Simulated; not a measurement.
# Rh6CaAs4, PBE: a self-consistent calculation at fixed positions

Program: an electronic-structure code (development build), plane waves with its own PAW datasets. The cell is strained, with displaced atoms. It was generated, and needn't be a real material.

## Input

Lengths are in Å, energies in eV and positions fractional. Keys for the starting density, mixing and convergence are left out.

```yaml
crystal:
  lattice:
    - [7.273068, -0.387635, 0.131065]
    - [-3.972236, 6.373803, -0.222132]
    - [0.068345, -0.094292, 3.838505]
  atoms:
    - { symbol: Rh, position: [0.547936, 0.455725, 0.984122] }
    - { symbol: Rh, position: [0.92977, 0.472831, 0.976934] }
    - { symbol: Rh, position: [0.503384, 0.056958, 0.920729] }
    - { symbol: Ca, position: [0.972232, 0.995333, 0.024109] }
    - { symbol: As, position: [0.789968, 0.158599, 0.478827] }
    - { symbol: As, position: [0.355124, 0.180873, 0.430149] }
    - { symbol: As, position: [0.822985, 0.622248, 0.486802] }
    - { symbol: As, position: [0.325878, 0.649892, 0.990928] }
    - { symbol: Rh, position: [0.219977, 0.788954, 0.512176] }
    - { symbol: Rh, position: [0.607954, 0.806693, 0.498243] }
    - { symbol: Rh, position: [0.194755, 0.402176, 0.452332] }
kpoints:
  mp_grid: { grid: [3, 3, 5], shift: [0.0, 0.5, 0.5] }
magnetization:
  spin_polarized: false
scf:
  occupations: { method: fermi_dirac }
  lower_state_search: "off"
hamiltonian:
  pseudopotentials: { kind: paw }
  xc: pbe
basis:
  ecutwfc: 420
```

## Result

- Free energy: -59663.6321 eV per cell, -5423.9666 eV per atom (its zero depends on the PAW datasets)
- Energy extrapolated to zero smearing: -59663.5329 eV per cell
- Valence electrons: 172
- k-points at the start of the run: 23
- Spin: not polarised

Electrons near each atom are the smooth valence density's integral over a sphere (radii in Å: Rh 1.40, Ca 1.40, As 1.40). The spheres may overlap, only waves up to 11 Å⁻¹ are summed, and the values aren't ionic charges.

| Atom | Electrons |
|---|---|
| Rh 1 | 16.39 |
| Rh 2 | 16.41 |
| Rh 3 | 16.49 |
| Ca 4 | 8.64 |
| As 5 | 14.63 |
| As 6 | 14.33 |
| As 7 | 14.40 |
| As 8 | 14.70 |
| Rh 9 | 16.62 |
| Rh 10 | 16.66 |
| Rh 11 | 16.52 |

Long-wave Fourier components of the smooth valence density, as its integral over the cell times exp(-iG·r), in electrons:

| h k l | d, Å | Re | Im |
|---|---|---|---|
| 1 -1 0 | 6.549 | -17.8 | 3.67 |
| 0 1 0 | 6.148 | -14.8 | 5.06 |
| 1 0 0 | 5.967 | -16.4 | -4.26 |
| 0 0 1 | 3.833 | -16.3 | -1.52 |
| 1 -2 0 | 3.741 | -2.41 | 7.82 |
| 2 -1 0 | 3.619 | -3.19 | 6.62 |
| 1 1 0 | 3.415 | -10.7 | 2.55 |
| 1 -1 1 | 3.389 | -3.98 | -18.8 |
| 0 1 -1 | 3.324 | -7.80 | -7.41 |
| 2 -2 0 | 3.275 | -4.40 | -7.88 |
| 1 -1 -1 | 3.233 | -8.81 | 1.98 |
| 1 0 1 | 3.230 | -12.1 | -2.77 |
| 1 0 -1 | 3.220 | -3.93 | 7.41 |
| 0 1 1 | 3.186 | -18.0 | -3.08 |

This state isn't known to be the ground state.
